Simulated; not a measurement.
# F6CoSn, PBE: a self-consistent calculation at fixed positions

Program: an electronic-structure code (development build), plane waves with its own PAW datasets. The cell is strained, with displaced atoms. It was generated, and needn't be a real material.

## Input

Lengths are in Å, energies in eV and positions fractional. Keys for the starting density, mixing and convergence are left out.

```yaml
crystal:
  lattice:
    - [5.309545, -0.013493, 0.065407]
    - [-2.666458, 4.625075, -0.029653]
    - [0.066084, -3.075743, 4.685918]
  atoms:
    - { symbol: F, position: [0.397953, 0.210406, 0.25524], spin: 0.6 }
    - { symbol: F, position: [0.039927, 0.456212, 0.270534], spin: 0.6 }
    - { symbol: F, position: [0.791595, 0.844606, 0.259898], spin: 0.6 }
    - { symbol: F, position: [0.586616, 0.765848, 0.765712], spin: 0.6 }
    - { symbol: F, position: [0.978462, 0.555147, 0.741645], spin: 0.6 }
    - { symbol: F, position: [0.178907, 0.144396, 0.729991], spin: 0.6 }
    - { symbol: Co, position: [0.497387, 0.977341, 0.48009], spin: 0.23 }
    - { symbol: Sn, position: [0.018265, 0.034611, 0.035365], spin: 0.6 }
kpoints:
  mp_grid: { grid: [4, 5, 4], shift: [0.0, 0.0, 0.5] }
magnetization:
  spin_polarized: true
scf:
  occupations: { method: fermi_dirac }
  lower_state_search: "off"
hamiltonian:
  pseudopotentials: { kind: paw }
  xc: pbe
basis:
  ecutwfc: 420
```

## Result

- Free energy: -15999.0539 eV per cell, -1999.8817 eV per atom (its zero depends on the PAW datasets)
- Valence electrons: 73
- Spin: collinear
- Total spin moment of the cell: about -3.0 μB

Electrons near each atom are the smooth valence density's integral over a sphere (radii in Å: F 0.96, Co 1.39, Sn 1.40). The spheres may overlap, only waves up to 11 Å⁻¹ are summed, and the values aren't ionic charges. The spin moments are the program's own, from other spheres that don't overlap.

| Atom | Electrons | Spin moment, μB |
|---|---|---|
| F 1 | 6.73 | -0.02 |
| F 2 | 6.72 | -0.03 |
| F 3 | 6.70 | -0.04 |
| F 4 | 6.65 | -0.03 |
| F 5 | 6.63 | -0.04 |
| F 6 | 6.65 | -0.03 |
| Co 7 | 15.46 | -2.62 |
| Sn 8 | 12.73 | 0.00 |

Long-wave Fourier components of the smooth valence density, as the integral over the cell of the density times exp(-iG·r), in electrons:

| h k l | d, Å | Re | Im |
|---|---|---|---|
| 0 0 1 | 4.687 | -6.01 | -3.96 |
| 1 0 0 | 4.394 | 2.24 | -2.19 |
| 0 1 -1 | 4.386 | 2.49 | 1.56 |
| 1 -1 0 | 4.356 | 2.28 | 3.62 |
| 1 -1 1 | 3.894 | 21.1 | -0.33 |
| 0 1 0 | 3.862 | 20.3 | 0.76 |
| 1 0 -1 | 3.806 | 18.7 | -0.51 |
| 1 0 1 | 2.822 | 19.4 | 0.75 |
| 0 1 -2 | 2.795 | 22.9 | 0.71 |
| 1 -1 -1 | 2.768 | 20.3 | -0.34 |
| 1 -2 1 | 2.669 | 6.49 | -1.61 |
| 1 1 -1 | 2.657 | 5.62 | -2.71 |
| 2 -1 0 | 2.654 | 3.17 | -0.80 |
| 1 -1 2 | 2.424 | -11.2 | -4.78 |

This state isn't known to be the ground state.
